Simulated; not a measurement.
# Tl2Ti2As2S10, r2SCAN: a self-consistent calculation at fixed positions

Program: an electronic-structure code (development build), plane waves with its own PAW datasets. The cell is a known structure type with other elements put in, at an estimated volume. It was generated, and needn't be a real material.

## Input

Lengths are in Å, energies in eV and positions fractional. Keys for the starting density, mixing and convergence are left out.

```yaml
crystal:
  lattice:
    - [6.239209, 0.0, 0.0]
    - [-0.237036, 7.048684, 0.0]
    - [-1.198724, -2.566731, 8.572261]
  atoms:
    - { symbol: Tl, position: [0.27458, 0.31594, 0.5471] }
    - { symbol: Tl, position: [0.72542, 0.68406, 0.4529] }
    - { symbol: Ti, position: [0.5022, 0.2762, 0.0009] }
    - { symbol: Ti, position: [0.4978, 0.7238, 0.9991] }
    - { symbol: As, position: [0.723, 0.1032, 0.2715] }
    - { symbol: As, position: [0.277, 0.8968, 0.7285] }
    - { symbol: S, position: [0.3971, 0.0609, 0.1752] }
    - { symbol: S, position: [0.6029, 0.9391, 0.8248] }
    - { symbol: S, position: [0.333, 0.5428, 0.1337] }
    - { symbol: S, position: [0.667, 0.4572, 0.8663] }
    - { symbol: S, position: [0.8451, 0.3081, 0.1759] }
    - { symbol: S, position: [0.1549, 0.6919, 0.8241] }
    - { symbol: S, position: [0.1579, 0.1655, 0.8291] }
    - { symbol: S, position: [0.8421, 0.8345, 0.1709] }
    - { symbol: S, position: [0.7732, 0.185, 0.5029] }
    - { symbol: S, position: [0.2268, 0.815, 0.4971] }
kpoints:
  mp_grid: { grid: [3, 3, 2], shift: [0.5, 0.5, 0.0] }
magnetization:
  spin_polarized: false
scf:
  occupations: { method: methfessel_paxton, width: 0.2198 }
  lower_state_search: "off"
hamiltonian:
  pseudopotentials: { kind: paw }
  xc: r2scan
basis:
  ecutwfc: 500
```

## Result

- Free energy: -46723.0889 eV per cell, -2920.1931 eV per atom (its zero depends on the PAW datasets)
- Energy extrapolated to zero smearing: -46723.0890 eV per cell
- Valence electrons: 140
- k-points at the start of the run: 10
- Spin: not polarised

Electrons near each atom are the smooth valence density's integral over a sphere (radii in Å: Tl 1.40, Ti 1.40, As 1.40, S 1.32). The spheres may overlap, only waves up to 11 Å⁻¹ are summed, and the values aren't ionic charges.

| Atom | Electrons |
|---|---|
| Tl 1 | 11.13 |
| Tl 2 | 11.13 |
| Ti 3 | 11.05 |
| Ti 4 | 11.05 |
| As 5 | 15.36 |
| As 6 | 15.36 |
| S 7 | 5.54 |
| S 8 | 5.54 |
| S 9 | 5.38 |
| S 10 | 5.38 |
| S 11 | 5.53 |
| S 12 | 5.53 |
| S 13 | 5.52 |
| S 14 | 5.52 |
| S 15 | 5.55 |
| S 16 | 5.55 |

Long-wave Fourier components of the smooth valence density, as its integral over the cell times exp(-iG·r), in electrons:

| h k l | d, Å | Re | Im |
|---|---|---|---|
| 0 0 1 | 8.572 | 7.07 | 0.00 |
| 0 1 0 | 6.753 | 14.3 | 0.00 |
| 0 1 -1 | 6.246 | 8.85 | 0.00 |
| 1 0 0 | 6.167 | -28.8 | 0.00 |
| 1 0 -1 | 5.400 | -52.8 | 0.00 |
| 1 -1 0 | 4.732 | -5.72 | 0.00 |
| 0 1 1 | 4.691 | -14.3 | 0.00 |
| 1 0 1 | 4.688 | 13.9 | 0.00 |
| 1 1 -1 | 4.477 | -11.5 | 0.00 |
| 1 1 0 | 4.394 | 5.63 | 0.00 |
| 1 -1 1 | 4.305 | 10.4 | 0.00 |
| 0 0 2 | 4.286 | 3.82 | 0.00 |
| 0 1 -2 | 4.205 | -21.5 | 0.00 |
| 1 -1 -1 | 3.998 | -20.1 | 0.00 |

This state isn't known to be the ground state.
